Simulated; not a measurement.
# O3ZnHg2Cs4, PBE: a self-consistent calculation at fixed positions

Program: an electronic-structure code (development build), plane waves with its own PAW datasets. The cell is a crystal's, with a point defect. It was generated, and needn't be a real material.

## Input

Lengths are in Å, energies in eV and positions fractional. Keys for the starting density, mixing and convergence are left out.

```yaml
crystal:
  lattice:
    - [-0.00136, 8.54947, -0.001766]
    - [4.27287, -0.00068, 0.000379]
    - [2.135463, 2.138501, -7.127959]
  atoms:
    - { symbol: O, position: [0.033759, 0.139142, 0.731591] }
    - { symbol: O, position: [0.550364, 0.196131, 0.735735] }
    - { symbol: Zn, position: [0.415686, 0.803545, 0.30725] }
    - { symbol: O, position: [0.911737, 0.801039, 0.288748] }
    - { symbol: Hg, position: [0.017512, 0.040523, 0.952744] }
    - { symbol: Hg, position: [0.540485, 0.992163, 0.009638] }
    - { symbol: Cs, position: [0.158088, 0.373427, 0.311791] }
    - { symbol: Cs, position: [0.680609, 0.322167, 0.296307] }
    - { symbol: Cs, position: [0.303458, 0.566598, 0.724405] }
    - { symbol: Cs, position: [0.769331, 0.679239, 0.72486] }
kpoints:
  mp_grid: { grid: [3, 5, 3], shift: [0.5, 0.5, 0.0] }
magnetization:
  spin_polarized: false
scf:
  occupations: { method: fermi_dirac }
  lower_state_search: "off"
hamiltonian:
  pseudopotentials: { kind: paw }
  xc: pbe
basis:
  ecutwfc: 420
```

## Result

- Free energy: -55324.0326 eV per cell, -5532.4033 eV per atom (its zero depends on the PAW datasets)
- Energy extrapolated to zero smearing: -55324.0143 eV per cell
- Valence electrons: 106
- k-points at the start of the run: 23
- Spin: not polarised

Electrons near each atom are the smooth valence density's integral over a sphere (radii in Å: O 0.95, Zn 1.40, Hg 1.40, Cs 1.40). The spheres may overlap, only waves up to 11 Å⁻¹ are summed, and the values aren't ionic charges.

| Atom | Electrons |
|---|---|
| O 1 | 6.01 |
| O 2 | 5.60 |
| Zn 3 | 11.71 |
| O 4 | 5.46 |
| Hg 5 | 19.57 |
| Hg 6 | 18.98 |
| Cs 7 | 6.73 |
| Cs 8 | 6.75 |
| Cs 9 | 6.77 |
| Cs 10 | 6.75 |

Long-wave Fourier components of the smooth valence density, as its integral over the cell times exp(-iG·r), in electrons:

| h k l | d, Å | Re | Im |
|---|---|---|---|
| 1 0 0 | 8.188 | -4.87 | 1.57 |
| 0 0 1 | 7.128 | 21.8 | 0.33 |
| 1 0 1 | 6.357 | -0.32 | 12.4 |
| 1 0 -1 | 4.743 | 2.70 | -3.83 |
| 2 0 1 | 4.095 | 34.0 | -10.2 |
| 2 0 0 | 4.094 | 30.9 | -6.76 |
| 0 1 0 | 4.093 | 28.1 | 0.82 |
| 0 1 1 | 4.093 | 40.3 | -2.44 |
| 1 -1 0 | 3.789 | -0.45 | 11.3 |
| 1 1 1 | 3.788 | -5.37 | 4.73 |
| 1 0 2 | 3.678 | 4.61 | 9.06 |
| 0 0 2 | 3.564 | -9.58 | 14.8 |
| 1 -1 -1 | 3.546 | -0.74 | -9.15 |
| 1 1 0 | 3.546 | 1.10 | -3.30 |

This state isn't known to be the ground state.
